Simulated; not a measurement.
# Y2Pd2K2Ga6, a composed functional: a self-consistent calculation at fixed positions

Program: an electronic-structure code (development build), plane waves with its own PAW datasets. The cell is a known structure type with other elements put in, at an estimated volume. It was generated, and needn't be a real material.

## Input

Lengths are in Å, energies in eV and positions fractional. Keys for the starting density, mixing and convergence are left out.

```yaml
crystal:
  lattice:
    - [0.0, 4.224397, 0.0]
    - [7.078021, -2.112198, 0.0]
    - [2.061635, 0.0, -7.610137]
  atoms:
    - { symbol: "Y", position: [0.65052, 0.30104, 0.91897] }
    - { symbol: "Y", position: [0.34948, 0.69896, 0.08103] }
    - { symbol: Pd, position: [0.00665, 0.0133, 0.22254] }
    - { symbol: Pd, position: [0.99335, 0.9867, 0.77746] }
    - { symbol: K, position: [0.35751, 0.71502, 0.56441] }
    - { symbol: K, position: [0.64249, 0.28498, 0.43559] }
    - { symbol: Ga, position: [0.8322, 0.6644, 0.867] }
    - { symbol: Ga, position: [0.1678, 0.3356, 0.133] }
    - { symbol: Ga, position: [0.4938, 0.9876, 0.8011] }
    - { symbol: Ga, position: [0.5062, 0.0124, 0.1989] }
    - { symbol: Ga, position: [0.1515, 0.303, 0.7199] }
    - { symbol: Ga, position: [0.8485, 0.697, 0.2801] }
kpoints:
  mp_grid: { grid: [5, 3, 3], shift: [0.0, 0.5, 0.0] }
magnetization:
  spin_polarized: false
scf:
  occupations: { method: fermi_dirac, width: 0.0111 }
  lower_state_search: "off"
hamiltonian:
  pseudopotentials: { kind: paw }
  xc: { exchange: rpbe, correlation: pbe }
basis:
  ecutwfc: 420
```

## Result

- Free energy: -47478.6370 eV per cell, -3956.5531 eV per atom (its zero depends on the PAW datasets)
- Energy extrapolated to zero smearing: -47478.6354 eV per cell
- Valence electrons: 154
- k-points at the start of the run: 23
- Spin: not polarised

Electrons near each atom are the smooth valence density's integral over a sphere (radii in Å: Y 1.40, Pd 1.40, K 1.40, Ga 1.40). The spheres may overlap, only waves up to 11 Å⁻¹ are summed, and the values aren't ionic charges.

| Atom | Electrons |
|---|---|
| Y 1 | 9.43 |
| Y 2 | 9.43 |
| Pd 3 | 18.19 |
| Pd 4 | 18.19 |
| K 5 | 8.00 |
| K 6 | 8.00 |
| Ga 7 | 12.52 |
| Ga 8 | 12.52 |
| Ga 9 | 13.11 |
| Ga 10 | 13.11 |
| Ga 11 | 12.50 |
| Ga 12 | 12.50 |

Long-wave Fourier components of the smooth valence density, as its integral over the cell times exp(-iG·r), in electrons:

| h k l | d, Å | Re | Im |
|---|---|---|---|
| 0 0 1 | 7.610 | 27.2 | 0.00 |
| 0 1 0 | 6.832 | 27.2 | 0.00 |
| 0 1 1 | 5.910 | 9.17 | 0.00 |
| 0 1 -1 | 4.529 | -0.11 | 0.00 |
| 1 0 0 | 4.036 | 13.5 | 0.00 |
| 1 -1 0 | 4.036 | 13.5 | 0.00 |
| 0 0 2 | 3.805 | -47.5 | 0.00 |
| 0 1 2 | 3.769 | -45.1 | 0.00 |
| 1 0 1 | 3.685 | 3.98 | 0.00 |
| 1 -1 -1 | 3.685 | 3.98 | 0.00 |
| 0 2 1 | 3.474 | 0.08 | 0.00 |
| 1 0 -1 | 3.457 | 1.51 | 0.00 |
| 1 -1 1 | 3.457 | 1.51 | 0.00 |
| 0 2 0 | 3.416 | 0.32 | 0.00 |

This state isn't known to be the ground state.
